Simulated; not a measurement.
# Bi2SbTe2S2, a composed functional: a self-consistent calculation at fixed positions

Program: an electronic-structure code (development build), plane waves with its own PAW datasets. The cell is a known structure type with other elements put in, at an estimated volume. It was generated, and needn't be a real material.

## Input

Lengths are in Å, energies in eV and positions fractional. Keys for the starting density, mixing and convergence are left out.

```yaml
crystal:
  lattice:
    - [2.156442, 3.735062, 0.0]
    - [-2.156442, 3.735062, 0.0]
    - [0.0, -2.490041, 13.60593]
  atoms:
    - { symbol: Bi, position: [0.58139, 0.58139, 0.74417] }
    - { symbol: Bi, position: [0.41861, 0.41861, 0.25583] }
    - { symbol: Sb, position: [0.0, 0.0, 0.0] }
    - { symbol: Te, position: [0.87066, 0.87066, 0.61198] }
    - { symbol: Te, position: [0.12934, 0.12934, 0.38802] }
    - { symbol: S, position: [0.29134, 0.29134, 0.87402] }
    - { symbol: S, position: [0.70866, 0.70866, 0.12598] }
kpoints:
  mp_grid: { grid: [3, 3, 1], shift: [0, 0, 0] }
magnetization:
  spin_polarized: false
scf:
  occupations: { method: fermi_dirac }
hamiltonian:
  pseudopotentials: { kind: paw }
  xc: { exchange: pbe, correlation: pbe, exx: { coeff: 0.334 } }
basis:
  ecutwfc: 420
```

## Result

The hybrid ran on the mesh above. Its free energy and density were then corrected to a 5×5×2 mesh, by adding the change that a PBE run showed between the two meshes.

- Free energy: -47059.4098 eV per cell, -6722.7728 eV per atom (its zero depends on the PAW datasets)
- Valence electrons: 89
- k-points at the start of the run: 4
- Spin: not polarised

Electrons near each atom are the smooth valence density's integral over a sphere (radii in Å: Bi 1.40, Sb 1.40, Te 1.40, S 1.32). The spheres may overlap, only waves up to 11 Å⁻¹ are summed, and the values aren't ionic charges.

| Atom | Electrons |
|---|---|
| Bi 1 | 12.59 |
| Bi 2 | 12.59 |
| Sb 3 | 12.65 |
| Te 4 | 14.02 |
| Te 5 | 14.02 |
| S 6 | 5.15 |
| S 7 | 5.15 |

Long-wave Fourier components of the smooth valence density, as its integral over the cell times exp(-iG·r), in electrons:

| h k l | d, Å | Re | Im |
|---|---|---|---|
| 0 0 1 | 13.606 | -2.12 | 0.00 |
| 0 0 2 | 6.803 | -8.01 | 0.00 |
| 0 0 3 | 4.535 | 20.4 | 0.00 |
| 1 1 -1 | 3.720 | 6.98 | 0.00 |
| 0 1 0 | 3.720 | 6.99 | 0.00 |
| 1 0 0 | 3.720 | 6.99 | 0.00 |
| 1 1 0 | 3.674 | 12.7 | 0.00 |
| 0 1 -1 | 3.674 | 12.7 | 0.00 |
| 1 0 -1 | 3.674 | 12.7 | 0.00 |
| 0 1 1 | 3.507 | -16.2 | 0.00 |
| 1 1 -2 | 3.507 | -16.2 | 0.00 |
| 1 0 1 | 3.507 | -16.2 | 0.00 |
| 0 0 4 | 3.401 | 1.04 | 0.00 |
| 0 1 -2 | 3.396 | 5.65 | 0.00 |

This state isn't known to be the ground state.
